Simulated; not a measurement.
# Fe6Pd2, LDA: a self-consistent calculation at fixed positions

Program: an electronic-structure code (development build), plane waves with its own PAW datasets. The cell is a slab in vacuum. It was generated, and needn't be a real material.

## Input

Lengths are in Å, energies in eV and positions fractional. Keys for the starting density, mixing and convergence are left out.

```yaml
crystal:
  lattice:
    - [3.744998, 0.0, 0.0]
    - [-7.2e-05, 3.745851, 0.0]
    - [0.0, 0.0, 20.341086]
  atoms:
    - { symbol: Fe, position: [0.570418, 0.06743, 0.041453] }
    - { symbol: Fe, position: [0.512428, 0.031186, 0.215302] }
    - { symbol: Fe, position: [0.483643, 0.494032, 0.145235] }
    - { symbol: Fe, position: [0.515775, 0.509767, 0.315235] }
    - { symbol: Fe, position: [0.947115, 0.5312, 0.049967] }
    - { symbol: Fe, position: [0.949423, 0.50438, 0.233732] }
    - { symbol: Pd, position: [0.986932, 0.071491, 0.146439] }
    - { symbol: Pd, position: [0.927016, 0.054608, 0.304118] }
kpoints:
  mp_grid: { grid: [5, 5, 1], shift: [0.5, 0.5, 0.0] }
magnetization:
  spin_polarized: false
scf:
  occupations: { method: fermi_dirac }
  lower_state_search: "off"
hamiltonian:
  pseudopotentials: { kind: paw }
  xc: lda
basis:
  ecutwfc: 420
```

## Result

- Free energy: -40198.4508 eV per cell, -5024.8063 eV per atom (its zero depends on the PAW datasets)
- Energy extrapolated to zero smearing: -40198.0809 eV per cell
- Valence electrons: 132
- k-points at the start of the run: 13
- Spin: not polarised

Electrons near each atom are the smooth valence density's integral over a sphere (radii in Å: Fe 1.40, Pd 1.40). The spheres may overlap, only waves up to 11 Å⁻¹ are summed, and the values aren't ionic charges.

| Atom | Electrons |
|---|---|
| Fe 1 | 15.41 |
| Fe 2 | 16.30 |
| Fe 3 | 15.96 |
| Fe 4 | 15.60 |
| Fe 5 | 15.50 |
| Fe 6 | 16.27 |
| Pd 7 | 17.69 |
| Pd 8 | 17.59 |

Long-wave Fourier components of the smooth valence density, as the integral over the cell of the density times exp(-iG·r), in electrons:

| h k l | d, Å | Re | Im |
|---|---|---|---|
| 0 0 1 | 20.341 | 43.7 | -98.3 |
| 0 0 2 | 10.171 | -35.7 | -35.9 |
| 0 0 3 | 6.780 | 4.75 | 5.13 |
| 0 0 4 | 5.085 | 10.2 | -23.4 |
| 0 0 5 | 4.068 | -7.67 | -8.72 |
| 0 1 0 | 3.746 | -1.81 | -15.0 |
| 1 0 0 | 3.745 | 0.06 | 21.7 |
| 0 1 1 | 3.684 | -10.2 | -4.27 |
| 0 1 -1 | 3.684 | 12.2 | -7.33 |
| 1 0 1 | 3.683 | 14.4 | 6.53 |
| 1 0 -1 | 3.683 | -14.0 | 7.91 |
| 0 1 2 | 3.515 | -5.72 | 2.22 |
| 0 1 -2 | 3.515 | 5.82 | 5.54 |
| 1 0 2 | 3.514 | 0.07 | -2.67 |

This state isn't known to be the ground state. Spin polarisation was switched off, and a magnetic state may lie much lower.
